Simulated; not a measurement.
# Cd2P8, a composed functional: a self-consistent calculation at fixed positions

Program: an electronic-structure code (development build), plane waves with its own PAW datasets. The cell is strained, with displaced atoms. It was generated, and needn't be a real material.

## Input

Lengths are in Å, energies in eV and positions fractional. Keys for the starting density, mixing and convergence are left out.

```yaml
crystal:
  lattice:
    - [5.339482, -0.007092, 0.059822]
    - [-0.006984, 5.10508, 0.018084]
    - [1.362694, 0.02463, 7.607014]
  atoms:
    - { symbol: Cd, position: [0.001483, 0.993978, 0.003773] }
    - { symbol: Cd, position: [0.009465, 0.502443, 0.496241] }
    - { symbol: P, position: [0.255933, 0.300827, 0.754817] }
    - { symbol: P, position: [0.741215, 0.800398, 0.75172] }
    - { symbol: P, position: [0.743483, 0.708654, 0.250866] }
    - { symbol: P, position: [0.253728, 0.220136, 0.25726] }
    - { symbol: P, position: [0.395933, 0.893945, 0.407226] }
    - { symbol: P, position: [0.592794, 0.391764, 0.094174] }
    - { symbol: P, position: [0.596041, 0.105431, 0.603232] }
    - { symbol: P, position: [0.401695, 0.59593, 0.902939] }
kpoints:
  mp_grid: { grid: [2, 2, 2], shift: [0, 0, 0] }
magnetization:
  spin_polarized: false
scf:
  occupations: { method: fermi_dirac, width: 0.0222 }
hamiltonian:
  pseudopotentials: { kind: paw }
  xc: { preset: r2scan0, exx: 0.392 }
basis:
  ecutwfc: 500
```

## Result

The hybrid ran on the mesh above. Its free energy and density were then corrected to a 4×4×3 mesh, by adding the change that an r2SCAN run showed between the two meshes.

- Free energy: -22607.3640 eV per cell, -2260.7364 eV per atom (its zero depends on the PAW datasets)
- Valence electrons: 80
- k-points at the start of the run: 8
- Spin: not polarised

Electrons near each atom are the smooth valence density's integral over a sphere (radii in Å: Cd 1.40, P 1.39). The spheres may overlap, only waves up to 11 Å⁻¹ are summed, and the values aren't ionic charges.

| Atom | Electrons |
|---|---|
| Cd 1 | 18.69 |
| Cd 2 | 18.71 |
| P 3 | 4.78 |
| P 4 | 4.74 |
| P 5 | 4.65 |
| P 6 | 4.74 |
| P 7 | 4.70 |
| P 8 | 4.79 |
| P 9 | 4.79 |
| P 10 | 4.89 |

Long-wave Fourier components of the smooth valence density, as its integral over the cell times exp(-iG·r), in electrons:

| h k l | d, Å | Re | Im |
|---|---|---|---|
| 0 0 1 | 7.591 | 0.04 | -0.58 |
| 1 0 0 | 5.245 | 22.4 | -1.42 |
| 0 1 0 | 5.105 | -0.35 | 0.65 |
| 1 0 1 | 4.752 | -0.26 | -0.07 |
| 0 1 1 | 4.250 | 24.7 | 0.39 |
| 0 1 -1 | 4.222 | 24.6 | -0.03 |
| 1 0 -1 | 3.981 | 0.04 | 1.92 |
| 0 0 2 | 3.796 | 23.8 | 0.40 |
| 1 -1 0 | 3.666 | 6.26 | 0.37 |
| 1 1 0 | 3.651 | -5.95 | 2.19 |
| 1 1 1 | 3.480 | 29.3 | -0.30 |
| 1 -1 1 | 3.477 | 29.4 | -1.43 |
| 1 0 2 | 3.392 | 31.8 | -1.03 |
| 1 -1 -1 | 3.149 | 36.0 | -0.99 |

This state isn't known to be the ground state.
